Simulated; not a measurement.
# Sn4Br6, a composed functional: a self-consistent calculation at fixed positions

Program: an electronic-structure code (development build), plane waves with its own PAW datasets. The cell is a known structure type with other elements put in, at an estimated volume. It was generated, and needn't be a real material.

## Input

Lengths are in Å, energies in eV and positions fractional. Keys for the starting density, mixing and convergence are left out.

```yaml
crystal:
  lattice:
    - [3.445947, 5.968554, 0.0]
    - [-3.445947, 5.968554, 0.0]
    - [0.0, -3.979036, 6.075054]
  atoms:
    - { symbol: Sn, position: [0.35731, 0.35731, 0.07193] }
    - { symbol: Sn, position: [0.14269, 0.14269, 0.42807] }
    - { symbol: Sn, position: [0.64269, 0.64269, 0.92807] }
    - { symbol: Sn, position: [0.85731, 0.85731, 0.57193] }
    - { symbol: Br, position: [0.548, 0.952, 0.75] }
    - { symbol: Br, position: [0.25, 0.548, 0.75] }
    - { symbol: Br, position: [0.952, 0.25, 0.75] }
    - { symbol: Br, position: [0.452, 0.048, 0.25] }
    - { symbol: Br, position: [0.75, 0.452, 0.25] }
    - { symbol: Br, position: [0.048, 0.75, 0.25] }
kpoints:
  mp_grid: { grid: [2, 2, 2], shift: [0, 0, 0] }
magnetization:
  spin_polarized: false
scf:
  occupations: { method: fermi_dirac }
hamiltonian:
  pseudopotentials: { kind: paw }
  xc: { preset: r2scan0, exx: 0.221 }
basis:
  ecutwfc: 500
```

## Result

The hybrid ran on the mesh above. Its free energy and density were then corrected to a 3×3×3 mesh, by adding the change that an r2SCAN run showed between the two meshes.

- Free energy: -40905.8885 eV per cell, -4090.5888 eV per atom (its zero depends on the PAW datasets)
- Valence electrons: 98
- k-points at the start of the run: 4
- Spin: not polarised

Electrons near each atom are the smooth valence density's integral over a sphere (radii in Å: Sn 1.40, Br 1.40). The spheres may overlap, only waves up to 11 Å⁻¹ are summed, and the values aren't ionic charges.

| Atom | Electrons |
|---|---|
| Sn 1 | 12.28 |
| Sn 2 | 12.28 |
| Sn 3 | 12.28 |
| Sn 4 | 12.28 |
| Br 5 | 6.27 |
| Br 6 | 6.27 |
| Br 7 | 6.27 |
| Br 8 | 6.27 |
| Br 9 | 6.27 |
| Br 10 | 6.27 |

Long-wave Fourier components of the smooth valence density, as its integral over the cell times exp(-iG·r), in electrons:

| h k l | d, Å | Re | Im |
|---|---|---|---|
| 1 0 -1 | 4.993 | -13.9 | 0.00 |
| 0 1 -1 | 4.993 | -13.9 | 0.00 |
| 1 1 0 | 4.993 | -13.9 | 0.00 |
| 1 0 1 | 3.622 | -30.7 | 0.00 |
| 0 1 1 | 3.622 | -30.7 | 0.00 |
| 1 1 -2 | 3.622 | -30.7 | 0.00 |
| 1 -1 0 | 3.446 | 26.1 | 0.00 |
| 2 1 -1 | 3.446 | 26.1 | 0.00 |
| 1 2 -1 | 3.446 | 26.1 | 0.00 |
| 0 0 2 | 3.038 | 2.86 | 0.00 |
| 1 -1 1 | 2.997 | -14.2 | 0.00 |
| 1 -1 -1 | 2.997 | 14.2 | 0.00 |
| 2 1 0 | 2.997 | 14.2 | 0.00 |
| 2 1 -2 | 2.997 | -14.2 | 0.00 |

This state isn't known to be the ground state.
